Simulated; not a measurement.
# CoTe4ClCu2, PBE: a self-consistent calculation at fixed positions

Program: an electronic-structure code (development build), plane waves with its own PAW datasets. The cell is a known structure type with other elements put in, at an estimated volume. It was generated, and needn't be a real material.

## Input

Lengths are in Å, energies in eV and positions fractional. Keys for the starting density, mixing and convergence are left out.

```yaml
crystal:
  lattice:
    - [0.0, 6.099628, 0.0]
    - [6.099628, 0.0, 0.0]
    - [3.049814, 3.049814, -6.088543]
  atoms:
    - { symbol: Co, position: [0.0, 0.0, 0.0] }
    - { symbol: Te, position: [0.3702, 0.3702, 0.7384] }
    - { symbol: Te, position: [0.6298, 0.1086, 0.2616] }
    - { symbol: Te, position: [0.8914, 0.8914, 0.7384] }
    - { symbol: Te, position: [0.1086, 0.6298, 0.2616] }
    - { symbol: Cl, position: [0.5, 0.5, 0.0] }
    - { symbol: Cu, position: [0.75, 0.25, 0.5] }
    - { symbol: Cu, position: [0.25, 0.75, 0.5] }
kpoints:
  mp_grid: { grid: [4, 4, 3], shift: [0.0, 0.0, 0.0] }
magnetization:
  spin_polarized: false
scf:
  occupations: { method: fermi_dirac, width: 0.0974 }
  lower_state_search: "off"
hamiltonian:
  pseudopotentials: { kind: paw }
  xc: pbe
basis:
  ecutwfc: 420
```

## Result

- Free energy: -47374.3251 eV per cell, -5921.7906 eV per atom (its zero depends on the PAW datasets)
- Energy extrapolated to zero smearing: -47374.2013 eV per cell
- Valence electrons: 126
- k-points at the start of the run: 17
- Spin: not polarised

Electrons near each atom are the smooth valence density's integral over a sphere (radii in Å: Co 1.39, Te 1.40, Cl 1.28, Cu 1.40). The spheres may overlap, only waves up to 11 Å⁻¹ are summed, and the values aren't ionic charges.

| Atom | Electrons |
|---|---|
| Co 1 | 16.36 |
| Te 2 | 14.08 |
| Te 3 | 14.08 |
| Te 4 | 14.08 |
| Te 5 | 14.08 |
| Cl 6 | 6.17 |
| Cu 7 | 18.46 |
| Cu 8 | 18.46 |

Long-wave Fourier components of the smooth valence density, as its integral over the cell times exp(-iG·r), in electrons:

| h k l | d, Å | Re | Im |
|---|---|---|---|
| 0 0 1 | 6.088 | -17.8 | 0.00 |
| 0 1 0 | 5.454 | 12.2 | 0.00 |
| 0 1 1 | 5.454 | 12.2 | 0.00 |
| 1 0 0 | 5.454 | 12.2 | 0.00 |
| 1 0 1 | 5.454 | 12.2 | 0.00 |
| 1 1 1 | 4.313 | -13.4 | 0.00 |
| 1 -1 0 | 4.313 | -13.4 | 0.00 |
| 1 1 0 | 3.519 | 48.7 | 42.0 |
| 1 1 2 | 3.519 | 48.7 | -42.0 |
| 1 -1 1 | 3.519 | 48.7 | 42.0 |
| 1 -1 -1 | 3.519 | 48.7 | -42.0 |
| 0 1 2 | 3.379 | 7.16 | 0.00 |
| 0 1 -1 | 3.379 | 7.16 | 0.00 |
| 1 0 2 | 3.379 | 7.16 | 0.00 |

This state isn't known to be the ground state.
